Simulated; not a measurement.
# I4N2Yb3, a composed functional: a self-consistent calculation at fixed positions

Program: an electronic-structure code (development build), plane waves with its own PAW datasets. The cell is a known structure type with other elements put in, then strained and with its atoms displaced. It was generated, and needn't be a real material.

## Input

Lengths are in Å, energies in eV and positions fractional. Keys for the starting density, mixing and convergence are left out.

```yaml
crystal:
  lattice:
    - [0.023098, 4.661214, -0.060856]
    - [4.637733, 0.023098, 0.002053]
    - [2.325386, 2.491224, -11.232873]
  atoms:
    - { symbol: I, position: [0.960959, 0.409756, 0.157067] }
    - { symbol: I, position: [0.396247, 0.965451, 0.158981] }
    - { symbol: I, position: [0.142566, 0.622114, 0.826137] }
    - { symbol: I, position: [0.560184, 0.084438, 0.838978] }
    - { symbol: "N", position: [0.223925, 0.169373, 0.625576] }
    - { symbol: "N", position: [0.765195, 0.84769, 0.377076] }
    - { symbol: Yb, position: [0.999065, 0.961415, 0.995372] }
    - { symbol: Yb, position: [0.300888, 0.347615, 0.305288] }
    - { symbol: Yb, position: [0.674465, 0.648647, 0.666429] }
kpoints:
  mp_grid: { grid: [4, 4, 2], shift: [0.5, 0.5, 0.0] }
magnetization:
  spin_polarized: false
scf:
  occupations: { method: fermi_dirac }
  lower_state_search: "off"
hamiltonian:
  pseudopotentials: { kind: paw }
  xc: { exchange: { slater: 0.56, rpbe: 0.44 }, correlation: lda }
basis:
  ecutwfc: 420
```

## Result

- Free energy: -71695.1667 eV per cell, -7966.1296 eV per atom (its zero depends on the PAW datasets)
- Energy extrapolated to zero smearing: -71694.8723 eV per cell
- Valence electrons: 150
- k-points at the start of the run: 16
- Spin: not polarised

Electrons near each atom are the smooth valence density's integral over a sphere (radii in Å: I 1.40, N 1.02, Yb 1.40). The spheres may overlap, only waves up to 11 Å⁻¹ are summed, and the values aren't ionic charges.

| Atom | Electrons |
|---|---|
| I 1 | 15.44 |
| I 2 | 15.41 |
| I 3 | 15.38 |
| I 4 | 15.36 |
| N 5 | 4.27 |
| N 6 | 4.26 |
| Yb 7 | 22.33 |
| Yb 8 | 22.18 |
| Yb 9 | 21.99 |

Long-wave Fourier components of the smooth valence density, as its integral over the cell times exp(-iG·r), in electrons:

| h k l | d, Å | Re | Im |
|---|---|---|---|
| 0 0 1 | 11.201 | 30.5 | -0.03 |
| 0 0 2 | 5.600 | -31.6 | -5.14 |
| 1 0 1 | 4.586 | -1.41 | -13.3 |
| 0 1 0 | 4.542 | 4.48 | 2.47 |
| 0 1 1 | 4.540 | -1.66 | 1.23 |
| 1 0 0 | 4.538 | 3.98 | -11.3 |
| 1 0 2 | 4.001 | 45.2 | 9.55 |
| 0 1 -1 | 3.942 | 55.1 | 0.26 |
| 0 1 2 | 3.938 | 42.4 | 13.4 |
| 1 0 -1 | 3.907 | 47.7 | -0.97 |
| 0 0 3 | 3.733 | 10.6 | 6.63 |
| 1 1 1 | 3.304 | 15.9 | 18.9 |
| 1 0 3 | 3.273 | 18.4 | 5.82 |
| 1 -1 0 | 3.271 | 15.0 | -2.69 |

This state isn't known to be the ground state.
